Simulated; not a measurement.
# Bi2TeSe2, PBE: a self-consistent calculation at fixed positions

Program: an electronic-structure code (development build), plane waves with its own PAW datasets. The cell is a crystal's, with a point defect. It was generated, and needn't be a real material.

## Input

Lengths are in Å, energies in eV and positions fractional. Keys for the starting density, mixing and convergence are left out.

```yaml
crystal:
  lattice:
    - [3.981923, -0.098897, 0.00922]
    - [-2.076609, 3.673047, 0.059147]
    - [-1.998104, 1.42825, 9.322518]
  atoms:
    - { symbol: Bi, position: [0.323743, 0.619919, 0.182573] }
    - { symbol: Bi, position: [0.557931, 0.415388, 0.822361] }
    - { symbol: Te, position: [0.198395, 0.865905, 0.634862] }
    - { symbol: Se, position: [0.902443, 0.250838, 0.365917] }
    - { symbol: Se, position: [0.918234, 0.007199, 0.013694] }
kpoints:
  mp_grid: { grid: [5, 5, 2], shift: [0.0, 0.5, 0.0] }
magnetization:
  spin_polarized: false
scf:
  occupations: { method: fermi_dirac, width: 0.0602 }
  lower_state_search: "off"
hamiltonian:
  pseudopotentials: { kind: paw }
  xc: pbe
basis:
  ecutwfc: 420
```

## Result

- Free energy: -42710.5151 eV per cell, -8542.1030 eV per atom (its zero depends on the PAW datasets)
- Energy extrapolated to zero smearing: -42710.5140 eV per cell
- Valence electrons: 78
- k-points at the start of the run: 26
- Spin: not polarised

Electrons near each atom are the smooth valence density's integral over a sphere (radii in Å: Bi 1.40, Te 1.40, Se 1.40). The spheres may overlap, only waves up to 11 Å⁻¹ are summed, and the values aren't ionic charges.

| Atom | Electrons |
|---|---|
| Bi 1 | 12.90 |
| Bi 2 | 12.83 |
| Te 3 | 14.12 |
| Se 4 | 15.11 |
| Se 5 | 15.15 |

Long-wave Fourier components of the smooth valence density, as its integral over the cell times exp(-iG·r), in electrons:

| h k l | d, Å | Re | Im |
|---|---|---|---|
| 0 0 1 | 9.301 | 6.83 | -1.67 |
| 0 0 2 | 4.651 | -3.98 | -0.83 |
| 0 1 0 | 3.572 | 4.39 | -2.93 |
| 1 -1 -1 | 3.537 | -9.51 | -1.44 |
| 0 1 1 | 3.534 | -4.02 | 6.01 |
| 1 -1 0 | 3.439 | 1.02 | 8.37 |
| 1 0 0 | 3.401 | 10.9 | -2.05 |
| 1 0 -1 | 3.302 | -6.41 | 15.0 |
| 1 -1 -2 | 3.187 | 14.6 | 2.01 |
| 0 1 -1 | 3.166 | 6.36 | -0.42 |
| 0 0 3 | 3.100 | 12.2 | -3.13 |
| 1 0 1 | 3.096 | -0.35 | -3.36 |
| 0 1 2 | 3.087 | 43.8 | -10.7 |
| 1 -1 1 | 2.985 | 43.2 | 12.5 |

This state isn't known to be the ground state.
